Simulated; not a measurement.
# Y4Na4O8, PBE: a self-consistent calculation at fixed positions

Program: an electronic-structure code (development build), plane waves with its own PAW datasets. The cell is strained, with displaced atoms. It was generated, and needn't be a real material.

## Input

Lengths are in Å, energies in eV and positions fractional. Keys for the starting density, mixing and convergence are left out.

```yaml
crystal:
  lattice:
    - [-0.082663, 6.559364, 3.276431]
    - [4.925591, -0.012548, 3.282192]
    - [5.071542, -0.002138, -3.291808]
  atoms:
    - { symbol: "Y", position: [0.640099, 0.656269, 0.06578] }
    - { symbol: "Y", position: [0.362542, 0.301002, 0.951257] }
    - { symbol: Na, position: [0.109879, 0.419845, 0.329299] }
    - { symbol: Na, position: [0.887816, 0.547782, 0.712464] }
    - { symbol: "Y", position: [0.08934, 0.954734, 0.793281] }
    - { symbol: "Y", position: [0.894311, 0.036508, 0.224953] }
    - { symbol: O, position: [0.621617, 0.930967, 0.249186] }
    - { symbol: O, position: [0.620149, 0.432279, 0.862372] }
    - { symbol: O, position: [0.366999, 0.044093, 0.71613] }
    - { symbol: O, position: [0.396091, 0.535174, 0.179743] }
    - { symbol: Na, position: [0.617547, 0.159011, 0.570752] }
    - { symbol: Na, position: [0.381216, 0.817508, 0.422794] }
    - { symbol: O, position: [0.119989, 0.128222, 0.035832] }
    - { symbol: O, position: [0.125645, 0.712826, 0.543434] }
    - { symbol: O, position: [0.850137, 0.833978, 0.96101] }
    - { symbol: O, position: [0.875693, 0.337797, 0.402362] }
kpoints:
  mp_grid: { grid: [3, 4, 4], shift: [0.0, 0.0, 0.0] }
magnetization:
  spin_polarized: false
scf:
  occupations: { method: fermi_dirac }
  lower_state_search: "off"
hamiltonian:
  pseudopotentials: { kind: paw }
  xc: pbe
basis:
  ecutwfc: 420
```

## Result

- Free energy: -25902.1662 eV per cell, -1618.8854 eV per atom (its zero depends on the PAW datasets)
- Energy extrapolated to zero smearing: -25902.1662 eV per cell
- Valence electrons: 128
- k-points at the start of the run: 26
- Spin: not polarised

Electrons near each atom are the smooth valence density's integral over a sphere (radii in Å: Y 1.40, Na 1.40, O 0.95). The spheres may overlap, only waves up to 11 Å⁻¹ are summed, and the values aren't ionic charges.

| Atom | Electrons |
|---|---|
| Y 1 | 9.38 |
| Y 2 | 9.02 |
| Na 3 | 8.68 |
| Na 4 | 8.43 |
| Y 5 | 9.09 |
| Y 6 | 9.23 |
| O 7 | 5.71 |
| O 8 | 5.69 |
| O 9 | 5.65 |
| O 10 | 5.64 |
| Na 11 | 8.49 |
| Na 12 | 8.48 |
| O 13 | 5.75 |
| O 14 | 5.72 |
| O 15 | 5.71 |
| O 16 | 5.75 |

Long-wave Fourier components of the smooth valence density, as the integral over the cell of the density times exp(-iG·r), in electrons:

| h k l | d, Å | Re | Im |
|---|---|---|---|
| 1 0 0 | 6.564 | 2.36 | 1.76 |
| 0 0 1 | 5.115 | 4.74 | -3.15 |
| 1 0 -1 | 5.111 | -7.20 | 2.57 |
| 0 1 0 | 5.029 | 3.98 | -0.15 |
| 1 1 0 | 5.014 | -0.16 | -2.81 |
| 0 1 1 | 4.997 | 0.68 | 1.16 |
| 1 -1 -1 | 3.982 | 6.76 | -1.92 |
| 1 1 1 | 3.970 | -0.77 | -2.24 |
| 1 0 1 | 3.439 | -2.60 | 4.74 |
| 2 0 -1 | 3.435 | -3.96 | 0.64 |
| 1 -1 0 | 3.416 | 1.74 | -2.25 |
| 2 1 0 | 3.401 | -1.67 | -3.20 |
| 1 1 -1 | 3.287 | 1.05 | 0.30 |
| 2 0 0 | 3.282 | 5.62 | 0.06 |

This state isn't known to be the ground state.
